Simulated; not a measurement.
# O16Zn8Sr8, r2SCAN: a self-consistent calculation at fixed positions

Program: an electronic-structure code (development build), plane waves with its own PAW datasets. The cell is a slab in vacuum. It was generated, and needn't be a real material.

## Input

Lengths are in Å, energies in eV and positions fractional. Keys for the starting density, mixing and convergence are left out.

```yaml
crystal:
  lattice:
    - [11.250429, 0.0, 0.0]
    - [0.002088, 3.327862, 0.0]
    - [0.0, 0.0, 27.78788887]
  atoms:
    - { symbol: O, position: [0.465382, 0.251003, 0.36762817] }
    - { symbol: O, position: [0.461907, 0.277977, 0.57559806] }
    - { symbol: O, position: [0.953546, 0.779045, 0.36963303] }
    - { symbol: O, position: [0.963927, 0.779357, 0.5738717] }
    - { symbol: O, position: [0.516049, 0.746467, 0.48033126] }
    - { symbol: O, position: [0.527879, 0.729118, 0.68118967] }
    - { symbol: O, position: [0.045525, 0.262293, 0.47633782] }
    - { symbol: O, position: [0.039796, 0.252325, 0.68491357] }
    - { symbol: Zn, position: [0.628096, 0.265516, 0.48252911] }
    - { symbol: Zn, position: [0.618373, 0.26447, 0.69362356] }
    - { symbol: Zn, position: [0.112783, 0.763926, 0.46730942] }
    - { symbol: Zn, position: [0.130444, 0.740653, 0.67591286] }
    - { symbol: Zn, position: [0.365744, 0.809378, 0.35805092] }
    - { symbol: Zn, position: [0.376886, 0.767121, 0.56789213] }
    - { symbol: Zn, position: [0.863886, 0.249871, 0.37818831] }
    - { symbol: Zn, position: [0.864677, 0.196351, 0.58831697] }
    - { symbol: O, position: [0.746652, 0.193139, 0.32634526] }
    - { symbol: O, position: [0.744183, 0.271858, 0.53057986] }
    - { symbol: O, position: [0.236158, 0.787865, 0.41083043] }
    - { symbol: O, position: [0.241786, 0.756761, 0.62555595] }
    - { symbol: O, position: [0.233117, 0.712072, 0.30588866] }
    - { symbol: O, position: [0.263324, 0.740673, 0.51655722] }
    - { symbol: O, position: [0.758038, 0.244893, 0.42393452] }
    - { symbol: O, position: [0.746994, 0.271251, 0.64241732] }
    - { symbol: Sr, position: [0.136727, 0.28787, 0.35297687] }
    - { symbol: Sr, position: [0.130987, 0.264328, 0.5653319] }
    - { symbol: Sr, position: [0.637007, 0.788041, 0.38342114] }
    - { symbol: Sr, position: [0.631638, 0.789004, 0.59046353] }
    - { symbol: Sr, position: [0.864698, 0.781687, 0.48920982] }
    - { symbol: Sr, position: [0.855241, 0.768544, 0.69411134] }
    - { symbol: Sr, position: [0.372782, 0.209289, 0.46164743] }
    - { symbol: Sr, position: [0.363051, 0.254303, 0.66182996] }
kpoints:
  mp_grid: { grid: [2, 5, 1], shift: [0.5, 0.5, 0.0] }
magnetization:
  spin_polarized: false
scf:
  occupations: { method: fermi_dirac }
  lower_state_search: "off"
hamiltonian:
  pseudopotentials: { kind: paw }
  xc: r2scan
efield:
  axis: 3
  dipole_correction: true
  amplitude: 0.241
basis:
  ecutwfc: 500
```

## Result

- Free energy: -64161.7542 eV per cell, -2005.0548 eV per atom (its zero depends on the PAW datasets)
- Energy extrapolated to zero smearing: -64161.5346 eV per cell
- Valence electrons: 272
- k-points at the start of the run: 5
- Spin: not polarised

Electrons near each atom are the smooth valence density's integral over a sphere (radii in Å: O 0.95, Zn 1.40, Sr 1.40). The spheres may overlap, only waves up to 11 Å⁻¹ are summed, and the values aren't ionic charges.

| Atom | Electrons |
|---|---|
| O 1 | 5.65 |
| O 2 | 5.71 |
| O 3 | 5.62 |
| O 4 | 5.69 |
| O 5 | 5.66 |
| O 6 | 5.69 |
| O 7 | 5.75 |
| O 8 | 5.63 |
| Zn 9 | 11.67 |
| Zn 10 | 11.64 |
| Zn 11 | 12.01 |
| Zn 12 | 11.79 |
| Zn 13 | 11.62 |
| Zn 14 | 11.95 |
| Zn 15 | 12.42 |
| Zn 16 | 11.78 |
| O 17 | 5.45 |
| O 18 | 5.76 |
| O 19 | 5.68 |
| O 20 | 5.75 |
| O 21 | 5.51 |
| O 22 | 5.71 |
| O 23 | 5.80 |
| O 24 | 5.72 |
| Sr 25 | 8.20 |
| Sr 26 | 8.13 |
| Sr 27 | 8.20 |
| Sr 28 | 8.11 |
| Sr 29 | 8.16 |
| Sr 30 | 8.08 |
| Sr 31 | 8.19 |
| Sr 32 | 8.20 |

Long-wave Fourier components of the smooth valence density, as the integral over the cell of the density times exp(-iG·r), in electrons:

| h k l | d, Å | Re | Im |
|---|---|---|---|
| 0 0 1 | 27.788 | -199 | 20.7 |
| 0 0 2 | 13.894 | 50.0 | -11.5 |
| 1 0 0 | 11.250 | -0.97 | 0.39 |
| 1 0 1 | 10.428 | -6.22 | -1.76 |
| 1 0 -1 | 10.428 | 8.19 | 1.87 |
| 0 0 3 | 9.263 | 47.2 | -13.8 |
| 1 0 2 | 8.743 | 1.48 | 2.36 |
| 1 0 -2 | 8.743 | -3.02 | -2.17 |
| 1 0 3 | 7.151 | 7.99 | -3.12 |
| 1 0 -3 | 7.151 | -7.74 | 0.02 |
| 0 0 4 | 6.947 | -39.4 | 17.1 |
| 1 0 4 | 5.911 | -7.20 | 1.97 |
| 1 0 -4 | 5.911 | 7.90 | -0.10 |
| 2 0 0 | 5.625 | -14.7 | -0.90 |

This state isn't known to be the ground state.
